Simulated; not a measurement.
# Fe2PrGe2, r2SCAN: a self-consistent calculation at fixed positions

Program: an electronic-structure code (development build), plane waves with its own PAW datasets. The cell is strained, with displaced atoms. It was generated, and needn't be a real material.

## Input

Lengths are in Å, energies in eV and positions fractional. Keys for the starting density, mixing and convergence are left out.

```yaml
crystal:
  lattice:
    - [-0.038831, 4.044578, -0.06959]
    - [4.097614, -0.038831, -0.050962]
    - [2.095623, 2.093315, -5.6133]
  atoms:
    - { symbol: Fe, position: [0.758226, 0.265146, 0.488732] }
    - { symbol: Fe, position: [0.256283, 0.785218, 0.489444] }
    - { symbol: Pr, position: [0.996249, 0.996308, 0.025299] }
    - { symbol: Ge, position: [0.401933, 0.383576, 0.241324] }
    - { symbol: Ge, position: [0.606807, 0.62515, 0.763976] }
kpoints:
  mp_grid: { grid: [5, 5, 3], shift: [0.5, 0.5, 0.5] }
magnetization:
  spin_polarized: false
scf:
  occupations: { method: fermi_dirac }
  lower_state_search: standard
hamiltonian:
  pseudopotentials: { kind: paw }
  xc: r2scan
basis:
  ecutwfc: 500
```

## Result

- Free energy: -24525.1415 eV per cell, -4905.0283 eV per atom (its zero depends on the PAW datasets)
- Energy extrapolated to zero smearing: -24524.9049 eV per cell
- Valence electrons: 73
- k-points at the start of the run: 38
- Spin: not polarised

Electrons near each atom are the smooth valence density's integral over a sphere (radii in Å: Fe 1.40, Pr 1.40, Ge 1.40). The spheres may overlap, only waves up to 11 Å⁻¹ are summed, and the values aren't ionic charges.

| Atom | Electrons |
|---|---|
| Fe 1 | 15.60 |
| Fe 2 | 15.62 |
| Pr 3 | 10.41 |
| Ge 4 | 13.26 |
| Ge 5 | 13.09 |

Long-wave Fourier components of the smooth valence density, as the integral over the cell of the density times exp(-iG·r), in electrons:

| h k l | d, Å | Re | Im |
|---|---|---|---|
| 0 0 1 | 5.549 | -17.3 | -3.58 |
| 0 1 1 | 3.874 | -10.5 | -0.16 |
| 1 0 1 | 3.840 | -7.05 | -0.39 |
| 0 1 0 | 3.812 | -6.83 | 0.35 |
| 1 0 0 | 3.758 | -9.91 | 0.64 |
| 1 -1 0 | 2.906 | 1.87 | -2.54 |
| 1 1 1 | 2.849 | 1.75 | 1.09 |
| 0 1 2 | 2.780 | 17.7 | -2.17 |
| 1 0 2 | 2.776 | 17.8 | -2.23 |
| 0 0 2 | 2.775 | 7.80 | 2.08 |
| 0 1 -1 | 2.712 | 14.9 | 1.05 |
| 1 0 -1 | 2.684 | 14.2 | 0.76 |
| 1 -1 1 | 2.581 | 23.9 | 3.09 |
| 1 1 2 | 2.578 | 24.4 | -2.49 |

This state isn't known to be the ground state. Spin polarisation was switched off, and a magnetic state may lie much lower.
